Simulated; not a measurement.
# Si4Mn4Nd2, PBE +U: a self-consistent calculation at fixed positions

Program: an electronic-structure code (development build), plane waves with its own PAW datasets. The cell is a known structure type with other elements put in, at an estimated volume. It was generated, and needn't be a real material.

## Input

Lengths are in Å, energies in eV and positions fractional. Keys for the starting density, mixing and convergence are left out.

```yaml
crystal:
  lattice:
    - [4.01259623, 4.01259623, 0.0]
    - [6.01889435, 2.00629812, -5.34654906]
    - [2.00629812, 6.01889435, -5.34654906]
  atoms:
    - { symbol: Si, position: [0.25, 0.125, 0.125] }
    - { symbol: Si, position: [0.75, 0.625, 0.625] }
    - { symbol: Si, position: [0.25, 0.375, 0.375] }
    - { symbol: Si, position: [0.75, 0.875, 0.875] }
    - { symbol: Mn, position: [0.25, 0.0, 0.5], spin: 4.5 }
    - { symbol: Mn, position: [0.75, 0.5, 0.0], spin: 4.5 }
    - { symbol: Mn, position: [0.25, 0.5, 0.0], spin: 4.5 }
    - { symbol: Mn, position: [0.75, 0.0, 0.5], spin: 4.5 }
    - { symbol: Nd, position: [0.0, 0.0, 0.0], spin: 3.0 }
    - { symbol: Nd, position: [0.5, 0.5, 0.5], spin: 3.0 }
kpoints:
  mp_grid: { grid: [5, 4, 4], shift: [0.0, 0.5, 0.5] }
magnetization:
  spin_polarized: true
scf:
  occupations: { method: fermi_dirac, width: 0.0148 }
  lower_state_search: full
hamiltonian:
  pseudopotentials: { kind: paw }
  xc: pbe
  hubbard:
    projectors: all-electron-ortho-atomic
    sites:
      - { species: Mn, l: d, u_eff: 3.22 }
      - { species: Nd, l: f, u_eff: 5.77 }
basis:
  ecutwfc: 420
```

## Result

- Free energy: -32796.0935 eV per cell, -3279.6093 eV per atom (its zero depends on the PAW datasets)
- Energy extrapolated to zero smearing: -32796.0910 eV per cell
- Valence electrons: 104
- k-points at the start of the run: 40 (the crystal's symmetry wasn't imposed)
- Spin: collinear
- Total spin moment of the cell: about 6.4 μB

Electrons near each atom are the smooth valence density's integral over a sphere (radii in Å: Si 1.40, Mn 1.40, Nd 1.40). The spheres may overlap, only waves up to 11 Å⁻¹ are summed, and the values aren't ionic charges. The spin moments are the program's own, from other spheres that don't overlap.

| Atom | Electrons | Spin moment, μB |
|---|---|---|
| Si 1 | 3.70 | -0.01 |
| Si 2 | 3.70 | -0.01 |
| Si 3 | 3.70 | -0.01 |
| Si 4 | 3.70 | -0.01 |
| Mn 5 | 14.60 | -3.57 |
| Mn 6 | 14.60 | -3.57 |
| Mn 7 | 14.59 | 3.60 |
| Mn 8 | 14.59 | 3.60 |
| Nd 9 | 11.50 | 3.04 |
| Nd 10 | 11.50 | 3.04 |

Long-wave Fourier components of the smooth valence density, as its integral over the cell times exp(-iG·r), in electrons:

| h k l | d, Å | Re | Im |
|---|---|---|---|
| 0 1 1 | 5.346 | -31.4 | -0.01 |
| 1 1 2 | 3.757 | 11.4 | -0.01 |
| 1 2 1 | 3.757 | 11.4 | 0.01 |
| 1 1 0 | 3.757 | 11.4 | 0.00 |
| 1 0 1 | 3.757 | 11.4 | 0.01 |
| 0 1 -1 | 2.837 | -24.4 | 0.00 |
| 2 2 2 | 2.837 | -24.4 | 0.00 |
| 0 2 2 | 2.673 | 46.1 | -0.01 |
| 1 2 3 | 2.665 | 13.2 | 0.00 |
| 1 3 2 | 2.665 | 13.2 | -0.01 |
| 1 0 -1 | 2.665 | 13.2 | 0.01 |
| 1 -1 0 | 2.665 | 13.2 | 0.01 |
| 2 3 3 | 2.506 | 46.4 | 0.00 |
| 0 0 2 | 2.506 | 46.4 | 0.00 |

This state isn't known to be the ground state. An open f shell has many self-consistent states, and a run often ends in a higher one.
